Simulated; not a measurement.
# LiPt7, r2SCAN +U: a self-consistent calculation at fixed positions

Program: an electronic-structure code (development build), plane waves with its own PAW datasets. The cell matches entry 1523303 of the Crystallography Open Database, at 0.974 times its volume per atom.

## Input

Lengths are in Å, energies in eV and positions fractional. Keys for the starting density, mixing and convergence are left out.

```yaml
crystal:
  lattice:
    - [0.0, 3.828632, 3.828632]
    - [3.828632, 0.0, 3.828632]
    - [3.828632, 3.828632, 0.0]
  atoms:
    - { symbol: Li, position: [0.5, 0.5, 0.5] }
    - { symbol: Pt, position: [0.0, 0.0, 0.0] }
    - { symbol: Pt, position: [0.5, 0.0, 0.0] }
    - { symbol: Pt, position: [0.5, 0.0, 0.5] }
    - { symbol: Pt, position: [0.0, 0.5, 0.5] }
    - { symbol: Pt, position: [0.0, 0.5, 0.0] }
    - { symbol: Pt, position: [0.5, 0.5, 0.0] }
    - { symbol: Pt, position: [0.0, 0.0, 0.5] }
kpoints:
  mp_grid: { grid: [4, 4, 4], shift: [0.0, 0.0, 0.0] }
magnetization:
  spin_polarized: false
scf:
  occupations: { method: fermi_dirac, width: 0.0276 }
  lower_state_search: "off"
hamiltonian:
  pseudopotentials: { kind: paw }
  xc: r2scan
  hubbard:
    projectors: all-electron-ortho-atomic
    sites: [{ species: Pt, l: d, u_eff: 3.37 }]
basis:
  ecutwfc: 500
```

## Result

- Free energy: -87954.1753 eV per cell, -10994.2719 eV per atom (its zero depends on the PAW datasets)
- Energy extrapolated to zero smearing: -87954.1630 eV per cell
- Valence electrons: 129
- k-points at the start of the run: 8
- Spin: not polarised

Electrons near each atom are the smooth valence density's integral over a sphere (radii in Å: Li 1.40, Pt 1.40). The spheres may overlap, only waves up to 11 Å⁻¹ are summed, and the values aren't ionic charges.

| Atom | Electrons |
|---|---|
| Li 1 | 3.20 |
| Pt 2 | 17.31 |
| Pt 3 | 17.27 |
| Pt 4 | 17.27 |
| Pt 5 | 17.27 |
| Pt 6 | 17.27 |
| Pt 7 | 17.27 |
| Pt 8 | 17.27 |

Eigenvalues of the Hubbard occupation matrices (for one spin):

- Pt 2 5d: 0.88 0.88 0.88 0.94 0.94
- Pt 3 5d: 0.84 0.86 0.92 0.94 0.98
- Pt 4 5d: 0.84 0.86 0.92 0.94 0.98
- Pt 5 5d: 0.84 0.86 0.92 0.94 0.98
- Pt 6 5d: 0.84 0.86 0.92 0.94 0.98
- Pt 7 5d: 0.84 0.86 0.92 0.94 0.98
- Pt 8 5d: 0.84 0.86 0.92 0.94 0.98

Long-wave Fourier components of the smooth valence density, as its integral over the cell times exp(-iG·r), in electrons:

| h k l | d, Å | Re | Im |
|---|---|---|---|
| 0 0 1 | 4.421 | 11.8 | 0.00 |
| 0 1 0 | 4.421 | 11.8 | 0.00 |
| 1 0 0 | 4.421 | 11.8 | 0.00 |
| 1 1 1 | 4.421 | 11.8 | 0.00 |
| 0 1 1 | 3.829 | -10.9 | 0.00 |
| 1 0 1 | 3.829 | -10.9 | 0.00 |
| 1 1 0 | 3.829 | -10.9 | 0.00 |
| 0 1 -1 | 2.707 | -8.11 | 0.00 |
| 1 0 -1 | 2.707 | -8.11 | 0.00 |
| 1 1 2 | 2.707 | -8.11 | 0.00 |
| 1 2 1 | 2.707 | -8.11 | 0.00 |
| 1 -1 0 | 2.707 | -8.11 | 0.00 |
| 2 1 1 | 2.707 | -8.11 | 0.00 |
| 0 1 2 | 2.309 | 6.48 | 0.00 |

This state isn't known to be the ground state.
